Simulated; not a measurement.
# Pb2Se6Li4, PBEsol: a self-consistent calculation at fixed positions

Program: an electronic-structure code (development build), plane waves with its own PAW datasets. The cell is a known structure type with other elements put in, then strained and with its atoms displaced. It was generated, and needn't be a real material.

## Input

Lengths are in Å, energies in eV and positions fractional. Keys for the starting density, mixing and convergence are left out.

```yaml
crystal:
  lattice:
    - [-0.162515, 7.527025, 0.036535]
    - [6.395856, -3.904565, -0.036904]
    - [4.050826, -0.123785, -6.939444]
  atoms:
    - { symbol: Pb, position: [0.166243, 0.467006, 0.838494] }
    - { symbol: Pb, position: [0.338691, 0.490122, 0.354916] }
    - { symbol: Se, position: [0.18427, 0.187011, 0.727321] }
    - { symbol: Se, position: [0.99857, 0.203156, 0.250368] }
    - { symbol: Se, position: [0.537819, 0.842523, 0.734565] }
    - { symbol: Se, position: [0.332686, 0.865087, 0.221976] }
    - { symbol: Se, position: [0.841798, 0.488558, 0.766762] }
    - { symbol: Se, position: [0.665095, 0.526218, 0.238861] }
    - { symbol: Li, position: [0.496502, 0.141161, 0.839858] }
    - { symbol: Li, position: [0.638059, 0.128927, 0.345405] }
    - { symbol: Li, position: [0.783743, 0.729999, 0.886686] }
    - { symbol: Li, position: [0.944346, 0.73655, 0.414668] }
kpoints:
  mp_grid: { grid: [3, 4, 3], shift: [0.0, 0.5, 0.0] }
magnetization:
  spin_polarized: false
scf:
  occupations: { method: fermi_dirac }
  lower_state_search: "off"
hamiltonian:
  pseudopotentials: { kind: paw }
  xc: pbesol
basis:
  ecutwfc: 420
```

## Result

- Free energy: -56874.0866 eV per cell, -4739.5072 eV per atom (its zero depends on the PAW datasets)
- Energy extrapolated to zero smearing: -56874.0835 eV per cell
- Valence electrons: 136
- k-points at the start of the run: 18
- Spin: not polarised

Electrons near each atom are the smooth valence density's integral over a sphere (radii in Å: Pb 1.40, Se 1.40, Li 1.40). The spheres may overlap, only waves up to 11 Å⁻¹ are summed, and the values aren't ionic charges.

| Atom | Electrons |
|---|---|
| Pb 1 | 12.10 |
| Pb 2 | 12.13 |
| Se 3 | 15.00 |
| Se 4 | 14.91 |
| Se 5 | 15.04 |
| Se 6 | 14.99 |
| Se 7 | 15.08 |
| Se 8 | 15.07 |
| Li 9 | 2.76 |
| Li 10 | 2.69 |
| Li 11 | 2.75 |
| Li 12 | 2.60 |

Long-wave Fourier components of the smooth valence density, as its integral over the cell times exp(-iG·r), in electrons:

| h k l | d, Å | Re | Im |
|---|---|---|---|
| 0 0 1 | 6.927 | 0.28 | 0.99 |
| 1 -1 0 | 6.285 | 2.00 | 17.7 |
| 1 0 0 | 6.094 | -2.08 | -12.3 |
| 0 1 1 | 6.003 | 1.14 | 0.61 |
| 1 -1 -1 | 5.559 | -5.21 | 1.49 |
| 0 1 0 | 5.442 | -20.7 | -4.50 |
| 1 0 1 | 5.368 | 3.07 | 9.53 |
| 1 -1 1 | 4.084 | -10.0 | -7.12 |
| 1 0 -1 | 4.055 | 4.40 | -4.25 |
| 0 1 2 | 3.971 | 10.8 | -15.2 |
| 2 -1 0 | 3.761 | 36.3 | -1.37 |
| 1 -2 -1 | 3.742 | 7.89 | -58.4 |
| 1 1 1 | 3.604 | -9.67 | -50.0 |
| 1 -1 -2 | 3.512 | 9.53 | -8.38 |

This state isn't known to be the ground state.
